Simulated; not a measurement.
# Au2SbCdCl6, PBE: a self-consistent calculation at fixed positions

Program: an electronic-structure code (development build), plane waves with its own PAW datasets. The cell is a known structure type with other elements put in, at an estimated volume. It was generated, and needn't be a real material.

## Input

Lengths are in Å, energies in eV and positions fractional. Keys for the starting density, mixing and convergence are left out.

```yaml
crystal:
  lattice:
    - [0.0, 5.01603, 5.01603]
    - [5.01603, 0.0, 5.01603]
    - [5.01603, 5.01603, 0.0]
  atoms:
    - { symbol: Au, position: [0.25, 0.25, 0.25] }
    - { symbol: Au, position: [0.75, 0.75, 0.75] }
    - { symbol: Sb, position: [0.0, 0.0, 0.0] }
    - { symbol: Cd, position: [0.5, 0.5, 0.5] }
    - { symbol: Cl, position: [0.75373, 0.24627, 0.24627] }
    - { symbol: Cl, position: [0.24627, 0.75373, 0.24627] }
    - { symbol: Cl, position: [0.24627, 0.75373, 0.75373] }
    - { symbol: Cl, position: [0.75373, 0.24627, 0.75373] }
    - { symbol: Cl, position: [0.24627, 0.24627, 0.75373] }
    - { symbol: Cl, position: [0.75373, 0.75373, 0.24627] }
kpoints:
  mp_grid: { grid: [3, 3, 3], shift: [0.0, 0.0, 0.0] }
magnetization:
  spin_polarized: false
scf:
  occupations: { method: fermi_dirac, width: 0.0294 }
  lower_state_search: "off"
hamiltonian:
  pseudopotentials: { kind: paw }
  xc: pbe
basis:
  ecutwfc: 420
```

## Result

- Free energy: -47515.4304 eV per cell, -4751.5430 eV per atom (its zero depends on the PAW datasets)
- Energy extrapolated to zero smearing: -47515.4214 eV per cell
- Valence electrons: 115
- k-points at the start of the run: 4
- Spin: not polarised

Electrons near each atom are the smooth valence density's integral over a sphere (radii in Å: Au 1.40, Sb 1.40, Cd 1.40, Cl 1.28). The spheres may overlap, only waves up to 11 Å⁻¹ are summed, and the values aren't ionic charges.

| Atom | Electrons |
|---|---|
| Au 1 | 17.48 |
| Au 2 | 17.48 |
| Sb 3 | 13.11 |
| Cd 4 | 18.72 |
| Cl 5 | 6.25 |
| Cl 6 | 6.25 |
| Cl 7 | 6.25 |
| Cl 8 | 6.25 |
| Cl 9 | 6.25 |
| Cl 10 | 6.25 |

Long-wave Fourier components of the smooth valence density, as its integral over the cell times exp(-iG·r), in electrons:

| h k l | d, Å | Re | Im |
|---|---|---|---|
| 0 0 1 | 5.792 | -4.28 | 0.00 |
| 0 1 0 | 5.792 | -4.28 | 0.00 |
| 1 0 0 | 5.792 | -4.28 | 0.00 |
| 1 1 1 | 5.792 | -4.28 | 0.00 |
| 0 1 1 | 5.016 | 8.04 | 0.00 |
| 1 0 1 | 5.016 | 8.04 | 0.00 |
| 1 1 0 | 5.016 | 8.04 | 0.00 |
| 1 1 2 | 3.547 | 42.6 | 0.00 |
| 1 -1 0 | 3.547 | 42.6 | 0.00 |
| 0 1 -1 | 3.547 | 42.6 | 0.00 |
| 1 0 -1 | 3.547 | 42.6 | 0.00 |
| 1 2 1 | 3.547 | 42.6 | 0.00 |
| 2 1 1 | 3.547 | 42.6 | 0.00 |
| 1 -1 1 | 3.025 | -4.83 | 0.00 |

This state isn't known to be the ground state.
